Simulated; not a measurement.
# Ga4Cl4, r2SCAN: a self-consistent calculation at fixed positions

Program: an electronic-structure code (development build), plane waves with its own PAW datasets. The cell is a known structure type with other elements put in, then strained and with its atoms displaced. It was generated, and needn't be a real material.

## Input

Lengths are in Å, energies in eV and positions fractional. Keys for the starting density, mixing and convergence are left out.

```yaml
crystal:
  lattice:
    - [3.713749, 0.013587, -0.013833]
    - [-1.845108, 3.194699, 0.004699]
    - [-0.058727, -0.010872, 15.761613]
  atoms:
    - { symbol: Ga, position: [0.343803, 0.675555, 0.89973] }
    - { symbol: Ga, position: [0.681343, 0.335503, 0.395063] }
    - { symbol: Ga, position: [0.335764, 0.668968, 0.600941] }
    - { symbol: Ga, position: [0.670068, 0.329585, 0.095047] }
    - { symbol: Cl, position: [0.31562, 0.664908, 0.1776] }
    - { symbol: Cl, position: [0.645403, 0.325336, 0.678048] }
    - { symbol: Cl, position: [0.334545, 0.694204, 0.324056] }
    - { symbol: Cl, position: [0.682988, 0.321822, 0.826631] }
kpoints:
  mp_grid: { grid: [6, 6, 2], shift: [0.5, 0.5, 0.5] }
magnetization:
  spin_polarized: false
scf:
  occupations: { method: fermi_dirac }
  lower_state_search: "off"
hamiltonian:
  pseudopotentials: { kind: paw }
  xc: r2scan
basis:
  ecutwfc: 500
```

## Result

- Free energy: -19495.1638 eV per cell, -2436.8955 eV per atom (its zero depends on the PAW datasets)
- Energy extrapolated to zero smearing: -19495.1615 eV per cell
- Valence electrons: 80
- k-points at the start of the run: 36
- Spin: not polarised

Electrons near each atom are the smooth valence density's integral over a sphere (radii in Å: Ga 1.40, Cl 1.28). The spheres may overlap, only waves up to 11 Å⁻¹ are summed, and the values aren't ionic charges.

| Atom | Electrons |
|---|---|
| Ga 1 | 11.91 |
| Ga 2 | 11.94 |
| Ga 3 | 11.86 |
| Ga 4 | 11.81 |
| Cl 5 | 6.39 |
| Cl 6 | 6.41 |
| Cl 7 | 6.44 |
| Cl 8 | 6.42 |

Long-wave Fourier components of the smooth valence density, as the integral over the cell of the density times exp(-iG·r), in electrons:

| h k l | d, Å | Re | Im |
|---|---|---|---|
| 0 0 1 | 15.761 | 0.61 | 0.04 |
| 0 0 2 | 7.881 | -0.11 | 0.73 |
| 0 0 3 | 5.254 | 2.05 | 0.23 |
| 0 0 4 | 3.940 | -38.0 | -1.62 |
| 1 0 0 | 3.223 | -26.1 | 0.58 |
| 1 -1 0 | 3.202 | -28.5 | 0.30 |
| 0 1 0 | 3.201 | -24.9 | 0.31 |
| 1 0 -1 | 3.162 | -7.70 | 1.81 |
| 1 0 1 | 3.153 | 6.74 | -0.87 |
| 0 0 5 | 3.152 | -0.20 | -0.51 |
| 1 -1 -1 | 3.142 | 7.42 | -1.24 |
| 0 1 -1 | 3.138 | 7.09 | -0.68 |
| 0 1 1 | 3.136 | -6.94 | -0.40 |
| 1 -1 1 | 3.135 | -7.87 | 0.99 |

This state isn't known to be the ground state.
